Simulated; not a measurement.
# COH2, r2SCAN: a self-consistent calculation at fixed positions

Program: an electronic-structure code (development build), plane waves with its own PAW datasets. The system is an isolated atom, molecule or cluster in a periodic box.

## Input

Lengths are in Å, energies in eV and positions fractional. Keys for the starting density, mixing and convergence are left out.

```yaml
crystal:
  lattice:
    - [11.527221, 0.0, 0.0]
    - [0.0, 11.384957, 0.0]
    - [0.0, 0.0, 11.555438]
  atoms:
    - { symbol: C, position: [0.512917833, 0.50113398, 0.505258053] }
    - { symbol: O, position: [0.430047936, 0.564578275, 0.486183677] }
    - { symbol: H, position: [0.535952949, 0.435421725, 0.428997836] }
    - { symbol: H, position: [0.569952064, 0.498417974, 0.571002164] }
kpoints:
  mp_grid: { grid: [1, 1, 1], shift: [0.0, 0.0, 0.0] }
magnetization:
  spin_polarized: false
scf:
  occupations: { method: fixed }
  lower_state_search: "off"
hamiltonian:
  pseudopotentials: { kind: paw }
  xc: r2scan
basis:
  ecutwfc: 500
```

## Result

- Free energy: -850.2800 eV per cell, -212.5700 eV per atom (its zero depends on the PAW datasets)
- Valence electrons: 12
- k-points at the start of the run: 1
- Spin: not polarised

Electrons near each atom are the smooth valence density's integral over a sphere (radii in Å: C 1.06, O 0.95, H 0.66). The spheres may overlap, only waves up to 11 Å⁻¹ are summed, and the values aren't ionic charges.

| Atom | Electrons |
|---|---|
| C 1 | 5.02 |
| O 2 | 5.92 |
| H 3 | 0.79 |
| H 4 | 1.00 |

Long-wave Fourier components of the smooth valence density, as its integral over the cell times exp(-iG·r), in electrons:

| h k l | d, Å | Re | Im |
|---|---|---|---|
| 0 0 1 | 11.555 | -11.4 | -0.44 |
| 1 0 0 | 11.527 | -10.9 | -1.75 |
| 0 1 0 | 11.385 | -11.0 | 2.08 |
| 1 0 1 | 8.161 | 10.1 | 2.15 |
| 1 0 -1 | 8.161 | 10.7 | 1.34 |
| 0 1 1 | 8.110 | 10.6 | -1.69 |
| 0 1 -1 | 8.110 | 10.5 | -2.41 |
| 1 1 0 | 8.100 | 11.2 | -0.30 |
| 1 -1 0 | 8.100 | 8.96 | 3.32 |
| 1 1 1 | 6.633 | -10.4 | -0.17 |
| 1 1 -1 | 6.633 | -10.9 | 0.72 |
| 1 -1 1 | 6.633 | -8.23 | -3.51 |
| 1 -1 -1 | 6.633 | -8.85 | -3.09 |
| 0 0 2 | 5.778 | 9.93 | 0.81 |

This state isn't known to be the ground state.
